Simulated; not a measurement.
# Ge2BaAl2, PBEsol with spin-orbit coupling: a self-consistent calculation at fixed positions

Program: an electronic-structure code (development build), plane waves with its own PAW datasets. The cell is strained, with displaced atoms. It was generated, and needn't be a real material.

## Input

Lengths are in Å, energies in eV and positions fractional. Keys for the starting density, mixing and convergence are left out.

```yaml
crystal:
  lattice:
    - [-0.052042, 4.101127, -0.029733]
    - [4.211031, -0.052042, -0.006109]
    - [2.089314, 2.072333, -6.602971]
  atoms:
    - { symbol: Ge, position: [0.317286, 0.3408, 0.239358] }
    - { symbol: Ge, position: [0.598541, 0.619763, 0.761216] }
    - { symbol: Ba, position: [0.993567, 0.991566, 0.999894] }
    - { symbol: Al, position: [0.801324, 0.283474, 0.473203] }
    - { symbol: Al, position: [0.243011, 0.769526, 0.471925] }
kpoints:
  mp_grid: { grid: [5, 5, 3], shift: [0.5, 0.5, 0.0] }
magnetization:
  noncollinear: true
  spin_orbit: true
scf:
  occupations: { method: cold, width: 0.0549 }
hamiltonian:
  pseudopotentials: { kind: paw_fr }
  xc: pbesol
basis:
  ecutwfc: 420
```

## Result

- Free energy: -15424.6440 eV per cell, -3084.9288 eV per atom (its zero depends on the PAW datasets)
- Energy extrapolated to zero smearing: -15424.6432 eV per cell
- Valence electrons: 44
- k-points at the start of the run: 38
- Spin: spinor wavefunctions, with every site's spin moment under 0.01 μB

Electrons near each atom are the smooth valence density's integral over a sphere (radii in Å: Ge 1.40, Ba 1.40, Al 1.40). The spheres may overlap, only waves up to 11 Å⁻¹ are summed, and the values aren't ionic charges.

| Atom | Electrons |
|---|---|
| Ge 1 | 13.22 |
| Ge 2 | 12.90 |
| Ba 3 | 7.41 |
| Al 4 | 2.11 |
| Al 5 | 2.05 |

Long-wave Fourier components of the smooth valence density, as its integral over the cell times exp(-iG·r), in electrons:

| h k l | d, Å | Re | Im |
|---|---|---|---|
| 0 0 1 | 6.585 | 5.25 | -0.72 |
| 0 1 1 | 4.014 | -12.7 | -1.93 |
| 0 1 0 | 4.006 | -9.12 | -1.50 |
| 1 0 1 | 3.931 | -12.8 | -4.52 |
| 1 0 0 | 3.898 | -8.07 | -3.55 |
| 0 0 2 | 3.292 | -15.0 | 0.52 |
| 0 1 2 | 3.043 | 13.7 | 1.49 |
| 0 1 -1 | 3.034 | 17.5 | 1.91 |
| 1 0 2 | 3.018 | 13.5 | 2.87 |
| 1 -1 0 | 2.975 | 21.5 | 2.66 |
| 1 0 -1 | 2.975 | 16.7 | 3.91 |
| 1 1 1 | 2.901 | 19.4 | 7.39 |
| 1 -1 1 | 2.719 | 4.70 | 0.22 |
| 1 -1 -1 | 2.703 | 4.31 | 0.07 |

This state isn't known to be the ground state.
